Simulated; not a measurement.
# Cd3Gd, r2SCAN: a self-consistent calculation at fixed positions

Program: an electronic-structure code (development build), plane waves with its own PAW datasets. The cell is a known structure type with other elements put in, at an estimated volume. It was generated, and needn't be a real material.

## Input

Lengths are in Å, energies in eV and positions fractional. Keys for the starting density, mixing and convergence are left out.

```yaml
crystal:
  lattice:
    - [4.59145988, 0.0, 0.0]
    - [0.0, 4.59145988, 0.0]
    - [0.0, 0.0, 4.59145988]
  atoms:
    - { symbol: Cd, position: [0.0, 0.5, 0.5] }
    - { symbol: Cd, position: [0.5, 0.0, 0.5] }
    - { symbol: Cd, position: [0.5, 0.5, 0.0] }
    - { symbol: Gd, position: [0.0, 0.0, 0.0] }
kpoints:
  mp_grid: { grid: [4, 4, 4], shift: [0.5, 0.5, 0.5] }
magnetization:
  spin_polarized: false
scf:
  occupations: { method: fermi_dirac }
  lower_state_search: standard
hamiltonian:
  pseudopotentials: { kind: paw }
  xc: r2scan
basis:
  ecutwfc: 500
```

## Result

- Free energy: -34143.8737 eV per cell, -8535.9684 eV per atom (its zero depends on the PAW datasets)
- Energy extrapolated to zero smearing: -34143.7831 eV per cell
- Valence electrons: 78
- k-points at the start of the run: 32 (the crystal's symmetry wasn't imposed)
- Spin: not polarised

Electrons near each atom are the smooth valence density's integral over a sphere (radii in Å: Cd 1.40, Gd 1.40). The spheres may overlap, only waves up to 11 Å⁻¹ are summed, and the values aren't ionic charges.

| Atom | Electrons |
|---|---|
| Cd 1 | 18.77 |
| Cd 2 | 18.77 |
| Cd 3 | 18.77 |
| Gd 4 | 15.82 |

Long-wave Fourier components of the smooth valence density, as its integral over the cell times exp(-iG·r), in electrons:

| h k l | d, Å | Re | Im |
|---|---|---|---|
| 0 0 1 | 4.591 | -2.82 | 0.00 |
| 0 1 0 | 4.591 | -2.82 | 0.00 |
| 1 0 0 | 4.591 | -2.82 | 0.00 |
| 0 1 1 | 3.247 | -3.00 | 0.00 |
| 0 1 -1 | 3.247 | -3.00 | 0.00 |
| 1 0 1 | 3.247 | -3.00 | 0.00 |
| 1 0 -1 | 3.247 | -3.00 | 0.00 |
| 1 1 0 | 3.247 | -3.00 | 0.00 |
| 1 -1 0 | 3.247 | -3.00 | 0.00 |
| 1 1 1 | 2.651 | 46.2 | 0.00 |
| 1 1 -1 | 2.651 | 46.2 | 0.00 |
| 1 -1 1 | 2.651 | 46.2 | 0.00 |
| 1 -1 -1 | 2.651 | 46.2 | 0.00 |
| 0 0 2 | 2.296 | 40.4 | 0.00 |

This state isn't known to be the ground state.
